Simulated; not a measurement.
# F6K3Y, PBE: a self-consistent calculation at fixed positions

Program: an electronic-structure code (development build), plane waves with its own PAW datasets. The cell is a slab in vacuum. It was generated, and needn't be a real material.

## Input

Lengths are in Å, energies in eV and positions fractional. Keys for the starting density, mixing and convergence are left out.

```yaml
crystal:
  lattice:
    - [9.16467, 0.0, 0.0]
    - [-0.051779, -6.535492, 0.0]
    - [0.0, 0.0, 19.57104178]
  atoms:
    - { symbol: F, position: [0.063833, 0.132858, 0.51704164] }
    - { symbol: F, position: [0.579994, 0.205834, 0.54463779] }
    - { symbol: K, position: [0.834992, 0.426444, 0.44865339] }
    - { symbol: K, position: [0.322704, 0.43001, 0.45038904] }
    - { symbol: K, position: [0.567315, 0.924792, 0.43465369] }
    - { symbol: F, position: [0.703073, 0.561047, 0.56534631] }
    - { symbol: F, position: [0.2158, 0.764953, 0.49684308] }
    - { symbol: F, position: [0.943082, 0.771577, 0.48979372] }
    - { symbol: F, position: [0.425743, 0.561741, 0.56289218] }
    - { symbol: "Y", position: [0.083991, 0.930898, 0.44661736] }
kpoints:
  mp_grid: { grid: [2, 3, 1], shift: [0.5, 0.0, 0.0] }
magnetization:
  spin_polarized: false
scf:
  occupations: { method: fermi_dirac }
hamiltonian:
  pseudopotentials: { kind: paw }
  xc: pbe
basis:
  ecutwfc: 420
```

## Result

- Free energy: -13312.6607 eV per cell, -1331.2661 eV per atom (its zero depends on the PAW datasets)
- Energy extrapolated to zero smearing: -13312.4755 eV per cell
- Valence electrons: 80
- k-points at the start of the run: 3
- Spin: not polarised

Electrons near each atom are the smooth valence density's integral over a sphere (radii in Å: F 0.96, K 1.40, Y 1.40). The spheres may overlap, only waves up to 11 Å⁻¹ are summed, and the values aren't ionic charges.

| Atom | Electrons |
|---|---|
| F 1 | 6.72 |
| F 2 | 6.50 |
| K 3 | 7.80 |
| K 4 | 7.83 |
| K 5 | 7.78 |
| F 6 | 6.46 |
| F 7 | 6.74 |
| F 8 | 6.77 |
| F 9 | 6.48 |
| Y 10 | 9.88 |

Long-wave Fourier components of the smooth valence density, as its integral over the cell times exp(-iG·r), in electrons:

| h k l | d, Å | Re | Im |
|---|---|---|---|
| 0 0 1 | 19.571 | -75.3 | -4.20 |
| 0 0 2 | 9.786 | 62.6 | 7.06 |
| 1 0 0 | 9.164 | 1.45 | -2.02 |
| 1 0 1 | 8.300 | -4.78 | -2.45 |
| 1 0 -1 | 8.300 | 0.17 | 7.21 |
| 1 0 2 | 6.689 | 9.15 | 5.39 |
| 1 0 -2 | 6.689 | 0.27 | -12.2 |
| 0 1 0 | 6.535 | -3.52 | 7.52 |
| 0 0 3 | 6.524 | -45.1 | -8.16 |
| 0 1 1 | 6.199 | 4.37 | -12.3 |
| 0 1 -1 | 6.199 | 1.58 | -2.07 |
| 0 1 2 | 5.435 | -4.12 | 15.0 |
| 0 1 -2 | 5.435 | 1.36 | -2.55 |
| 1 -1 0 | 5.341 | 6.48 | -10.5 |

This state isn't known to be the ground state.
